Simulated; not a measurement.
# Cu2C2O6, PBE +U: a self-consistent calculation at fixed positions

Program: an electronic-structure code (development build), plane waves with its own PAW datasets. The cell matches entry 9000104 of the Crystallography Open Database, at 1.007 times its volume per atom.

## Input

Lengths are in Å, energies in eV and positions fractional. Keys for the starting density, mixing and convergence are left out.

```yaml
crystal:
  lattice:
    - [2.40326139, 1.38752768, 5.17132143]
    - [-2.40326139, 1.38752768, 5.17132143]
    - [0.0, -2.77504533, 5.17132143]
  atoms:
    - { symbol: Cu, position: [0.0, 0.0, 0.0] }
    - { symbol: Cu, position: [0.5, 0.5, 0.5] }
    - { symbol: C, position: [0.25, 0.25, 0.25] }
    - { symbol: C, position: [0.75, 0.75, 0.75] }
    - { symbol: O, position: [0.5181, 0.9819, 0.25] }
    - { symbol: O, position: [0.25, 0.5181, 0.9819] }
    - { symbol: O, position: [0.9819, 0.25, 0.5181] }
    - { symbol: O, position: [0.4819, 0.0181, 0.75] }
    - { symbol: O, position: [0.75, 0.4819, 0.0181] }
    - { symbol: O, position: [0.0181, 0.75, 0.4819] }
kpoints:
  mp_grid: { grid: [5, 5, 5], shift: [0.0, 0.0, 0.0] }
magnetization:
  spin_polarized: true
scf:
  occupations: { method: fermi_dirac, width: 0.0109 }
hamiltonian:
  pseudopotentials: { kind: paw }
  xc: pbe
  hubbard:
    projectors: all-electron-ortho-atomic
    sites: [{ species: Cu, l: d, u_eff: 4.17 }]
basis:
  ecutwfc: 420
```

## Result

- Free energy: -17149.9926 eV per cell, -1714.9993 eV per atom (its zero depends on the PAW datasets)
- Energy extrapolated to zero smearing: -17149.9926 eV per cell
- Valence electrons: 82
- k-points at the start of the run: 63 (the crystal's symmetry wasn't imposed)
- Spin: collinear
- Total spin moment of the cell: about 2.0 μB

Electrons near each atom are the smooth valence density's integral over a sphere (radii in Å: Cu 1.40, C 1.06, O 0.95). The spheres may overlap, only waves up to 11 Å⁻¹ are summed, and the values aren't ionic charges. The spin moments are the program's own, from other spheres that don't overlap.

| Atom | Electrons | Spin moment, μB |
|---|---|---|
| Cu 1 | 18.16 | 0.62 |
| Cu 2 | 18.16 | 0.62 |
| C 3 | 5.94 | 0.00 |
| C 4 | 5.94 | 0.00 |
| O 5 | 5.91 | 0.09 |
| O 6 | 5.91 | 0.07 |
| O 7 | 5.91 | 0.09 |
| O 8 | 5.91 | 0.09 |
| O 9 | 5.91 | 0.07 |
| O 10 | 5.91 | 0.09 |

Long-wave Fourier components of the smooth valence density, as the integral over the cell of the density times exp(-iG·r), in electrons:

| h k l | d, Å | Re | Im |
|---|---|---|---|
| 1 1 0 | 3.668 | 18.7 | 0.00 |
| 0 1 1 | 3.668 | 18.6 | 0.00 |
| 1 0 1 | 3.668 | 18.7 | 0.00 |
| 1 2 1 | 2.838 | 38.4 | 0.00 |
| 2 1 1 | 2.838 | 38.5 | 0.00 |
| 1 1 2 | 2.838 | 38.4 | 0.00 |
| 2 2 2 | 2.586 | -0.42 | 0.00 |
| 2 2 1 | 2.488 | 0.04 | 0.00 |
| 2 1 2 | 2.488 | -0.04 | 0.00 |
| 0 1 -1 | 2.403 | 19.7 | 0.00 |
| 1 0 -1 | 2.403 | 19.8 | 0.00 |
| 1 -1 0 | 2.403 | 19.8 | 0.00 |
| 1 2 0 | 2.179 | -14.8 | 0.00 |
| 2 1 0 | 2.179 | 14.9 | 0.00 |

This state isn't known to be the ground state.
